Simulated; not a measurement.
# Cd2Yb4Se8, PBE: a self-consistent calculation at fixed positions

Program: an electronic-structure code (development build), plane waves with its own PAW datasets. The cell is a slab in vacuum. It was generated, and needn't be a real material.

## Input

Lengths are in Å, energies in eV and positions fractional. Keys for the starting density, mixing and convergence are left out.

```yaml
crystal:
  lattice:
    - [14.178118, 0.0, 0.0]
    - [2.287646, 8.04388, 0.0]
    - [0.0, 0.0, 11.252349]
  atoms:
    - { symbol: Cd, position: [0.327619, 0.203585, 0.226536] }
    - { symbol: Cd, position: [0.968154, 0.380155, 0.16948] }
    - { symbol: Yb, position: [0.650619, 0.810417, 0.193713] }
    - { symbol: Yb, position: [0.149999, 0.802971, 0.207341] }
    - { symbol: Yb, position: [0.659161, 0.294736, 0.198126] }
    - { symbol: Yb, position: [0.444697, 0.64117, 0.039582] }
    - { symbol: Se, position: [0.02414, 0.578717, 0.256454] }
    - { symbol: Se, position: [0.803621, 0.951699, 0.129465] }
    - { symbol: Se, position: [0.021098, 0.083456, 0.297771] }
    - { symbol: Se, position: [0.517766, 0.101647, 0.291389] }
    - { symbol: Se, position: [0.521673, 0.611985, 0.263623] }
    - { symbol: Se, position: [0.311543, 0.952404, 0.124485] }
    - { symbol: Se, position: [0.80266, 0.503214, 0.130726] }
    - { symbol: Se, position: [0.282333, 0.498742, 0.110753] }
kpoints:
  mp_grid: { grid: [2, 3, 1], shift: [0.5, 0.0, 0.0] }
magnetization:
  spin_polarized: false
scf:
  occupations: { method: fermi_dirac }
  lower_state_search: "off"
hamiltonian:
  pseudopotentials: { kind: paw }
  xc: pbe
basis:
  ecutwfc: 420
```

## Result

- Free energy: -115448.3315 eV per cell, -8246.3094 eV per atom (its zero depends on the PAW datasets)
- Energy extrapolated to zero smearing: -115447.8963 eV per cell
- Valence electrons: 264
- k-points at the start of the run: 3
- Spin: not polarised

Electrons near each atom are the smooth valence density's integral over a sphere (radii in Å: Cd 1.40, Yb 1.40, Se 1.40). The spheres may overlap, only waves up to 11 Å⁻¹ are summed, and the values aren't ionic charges.

| Atom | Electrons |
|---|---|
| Cd 1 | 18.67 |
| Cd 2 | 18.98 |
| Yb 3 | 21.91 |
| Yb 4 | 21.88 |
| Yb 5 | 21.85 |
| Yb 6 | 21.98 |
| Se 7 | 15.04 |
| Se 8 | 14.79 |
| Se 9 | 14.84 |
| Se 10 | 14.94 |
| Se 11 | 14.99 |
| Se 12 | 15.02 |
| Se 13 | 15.07 |
| Se 14 | 14.92 |

Long-wave Fourier components of the smooth valence density, as its integral over the cell times exp(-iG·r), in electrons:

| h k l | d, Å | Re | Im |
|---|---|---|---|
| 1 0 0 | 13.637 | -23.1 | -2.41 |
| 0 0 1 | 11.252 | 89.5 | -212 |
| 1 0 1 | 8.679 | -13.7 | 5.88 |
| 1 0 -1 | 8.679 | -20.5 | -10.4 |
| 0 1 0 | 8.044 | -13.8 | 16.4 |
| 1 1 0 | 7.944 | 6.60 | -15.8 |
| 2 0 0 | 6.819 | 10.2 | -5.55 |
| 0 1 1 | 6.544 | -20.6 | 24.7 |
| 0 1 -1 | 6.544 | -25.6 | 21.0 |
| 1 1 1 | 6.490 | 5.40 | -7.60 |
| 1 1 -1 | 6.490 | 18.7 | -19.1 |
| 1 -1 0 | 6.223 | -12.7 | 3.42 |
| 2 1 0 | 6.087 | -0.18 | -12.9 |
| 2 0 1 | 5.832 | -51.1 | 16.4 |

This state isn't known to be the ground state.
